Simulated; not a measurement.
# Tl2Y2Sb4, PBEsol: a self-consistent calculation at fixed positions

Program: an electronic-structure code (development build), plane waves with its own PAW datasets. The cell is a known structure type with other elements put in, then strained and with its atoms displaced. It was generated, and needn't be a real material.

## Input

Lengths are in Å, energies in eV and positions fractional. Keys for the starting density, mixing and convergence are left out.

```yaml
crystal:
  lattice:
    - [4.390116, -0.049989, -0.023548]
    - [-0.049989, 4.443685, -0.003809]
    - [-0.058272, -0.009425, 11.018151]
  atoms:
    - { symbol: Tl, position: [0.73422, 0.213935, 0.00778] }
    - { symbol: Tl, position: [0.281416, 0.583343, 0.016132] }
    - { symbol: "Y", position: [0.297429, 0.249843, 0.766779] }
    - { symbol: "Y", position: [0.843317, 0.784116, 0.203647] }
    - { symbol: Sb, position: [0.220547, 0.216567, 0.251784] }
    - { symbol: Sb, position: [0.767122, 0.772747, 0.703187] }
    - { symbol: Sb, position: [0.715389, 0.308174, 0.523413] }
    - { symbol: Sb, position: [0.311164, 0.755823, 0.524204] }
kpoints:
  mp_grid: { grid: [4, 4, 2], shift: [0.5, 0.0, 0.0] }
magnetization:
  spin_polarized: false
scf:
  occupations: { method: fermi_dirac }
  lower_state_search: "off"
hamiltonian:
  pseudopotentials: { kind: paw }
  xc: pbesol
basis:
  ecutwfc: 420
```

## Result

- Free energy: -55813.5392 eV per cell, -6976.6924 eV per atom (its zero depends on the PAW datasets)
- Energy extrapolated to zero smearing: -55813.4583 eV per cell
- Valence electrons: 108
- k-points at the start of the run: 16
- Spin: not polarised

Electrons near each atom are the smooth valence density's integral over a sphere (radii in Å: Tl 1.40, Y 1.40, Sb 1.40). The spheres may overlap, only waves up to 11 Å⁻¹ are summed, and the values aren't ionic charges.

| Atom | Electrons |
|---|---|
| Tl 1 | 11.48 |
| Tl 2 | 11.51 |
| Y 3 | 8.86 |
| Y 4 | 9.06 |
| Sb 5 | 13.27 |
| Sb 6 | 13.27 |
| Sb 7 | 13.15 |
| Sb 8 | 13.17 |

Long-wave Fourier components of the smooth valence density, as its integral over the cell times exp(-iG·r), in electrons:

| h k l | d, Å | Re | Im |
|---|---|---|---|
| 0 0 1 | 11.018 | -3.97 | 2.14 |
| 0 0 2 | 5.509 | 6.41 | -20.0 |
| 0 1 0 | 4.443 | -4.10 | -3.78 |
| 1 0 0 | 4.389 | -4.19 | -0.12 |
| 0 1 -1 | 4.123 | 5.54 | -4.61 |
| 0 1 1 | 4.118 | -10.1 | -8.85 |
| 1 0 -1 | 4.093 | 13.9 | 5.13 |
| 1 0 1 | 4.063 | -5.31 | -9.86 |
| 0 0 3 | 3.673 | -0.95 | 7.04 |
| 0 1 -2 | 3.462 | -22.9 | -1.24 |
| 0 1 2 | 3.455 | -1.80 | -0.10 |
| 1 0 -2 | 3.451 | -20.5 | 4.42 |
| 1 0 2 | 3.415 | -2.71 | 3.02 |
| 1 -1 0 | 3.158 | 3.01 | 2.33 |

This state isn't known to be the ground state.
